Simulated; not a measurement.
# BeK4P2, PBE: a self-consistent calculation at fixed positions

Program: an electronic-structure code (development build), plane waves with its own PAW datasets. The cell is a known structure type with other elements put in, then strained and with its atoms displaced. It was generated, and needn't be a real material.

## Input

Lengths are in Å, energies in eV and positions fractional. Keys for the starting density, mixing and convergence are left out.

```yaml
crystal:
  lattice:
    - [2.979157, 4.922179, -0.027682]
    - [-2.709836, 4.766687, 0.224911]
    - [-0.472174, -3.057231, 8.328025]
  atoms:
    - { symbol: Be, position: [0.996286, 0.024158, 0.002449] }
    - { symbol: K, position: [0.369136, 0.373499, 0.129139] }
    - { symbol: K, position: [0.619774, 0.621291, 0.874478] }
    - { symbol: P, position: [0.054727, 0.076849, 0.222567] }
    - { symbol: P, position: [0.930913, 0.92314, 0.771757] }
    - { symbol: K, position: [0.211161, 0.198182, 0.61353] }
    - { symbol: K, position: [0.763236, 0.796955, 0.370607] }
kpoints:
  mp_grid: { grid: [4, 4, 2], shift: [0.0, 0.5, 0.0] }
magnetization:
  spin_polarized: false
scf:
  occupations: { method: fermi_dirac, width: 0.0111 }
  lower_state_search: "off"
hamiltonian:
  pseudopotentials: { kind: paw }
  xc: pbe
basis:
  ecutwfc: 420
```

## Result

- Free energy: -7757.7253 eV per cell, -1108.2465 eV per atom (its zero depends on the PAW datasets)
- Energy extrapolated to zero smearing: -7757.7253 eV per cell
- Valence electrons: 48
- k-points at the start of the run: 16
- Spin: not polarised

Electrons near each atom are the smooth valence density's integral over a sphere (radii in Å: Be 1.31, K 1.40, P 1.39). The spheres may overlap, only waves up to 11 Å⁻¹ are summed, and the values aren't ionic charges.

| Atom | Electrons |
|---|---|
| Be 1 | 2.44 |
| K 2 | 7.84 |
| K 3 | 7.84 |
| P 4 | 4.54 |
| P 5 | 4.45 |
| K 6 | 7.83 |
| K 7 | 7.83 |

Long-wave Fourier components of the smooth valence density, as its integral over the cell times exp(-iG·r), in electrons:

| h k l | d, Å | Re | Im |
|---|---|---|---|
| 0 0 1 | 8.362 | 2.78 | -0.68 |
| 1 0 0 | 4.865 | 0.76 | 0.17 |
| 0 1 0 | 4.772 | 2.21 | -0.30 |
| 1 0 -1 | 4.753 | -5.64 | -0.16 |
| 1 1 -1 | 4.709 | 2.23 | -0.37 |
| 1 1 0 | 4.581 | -6.08 | -1.08 |
| 0 1 -1 | 4.318 | -6.31 | 0.21 |
| 0 0 2 | 4.181 | -5.08 | -0.20 |
| 0 1 1 | 3.991 | -8.06 | 0.11 |
| 1 0 1 | 3.811 | -5.78 | 0.51 |
| 1 1 -2 | 3.749 | -8.22 | -0.95 |
| 1 0 -2 | 3.655 | 17.0 | 0.30 |
| 1 1 1 | 3.562 | 16.8 | 1.62 |
| 0 1 -2 | 3.297 | 16.1 | -0.52 |

This state isn't known to be the ground state.
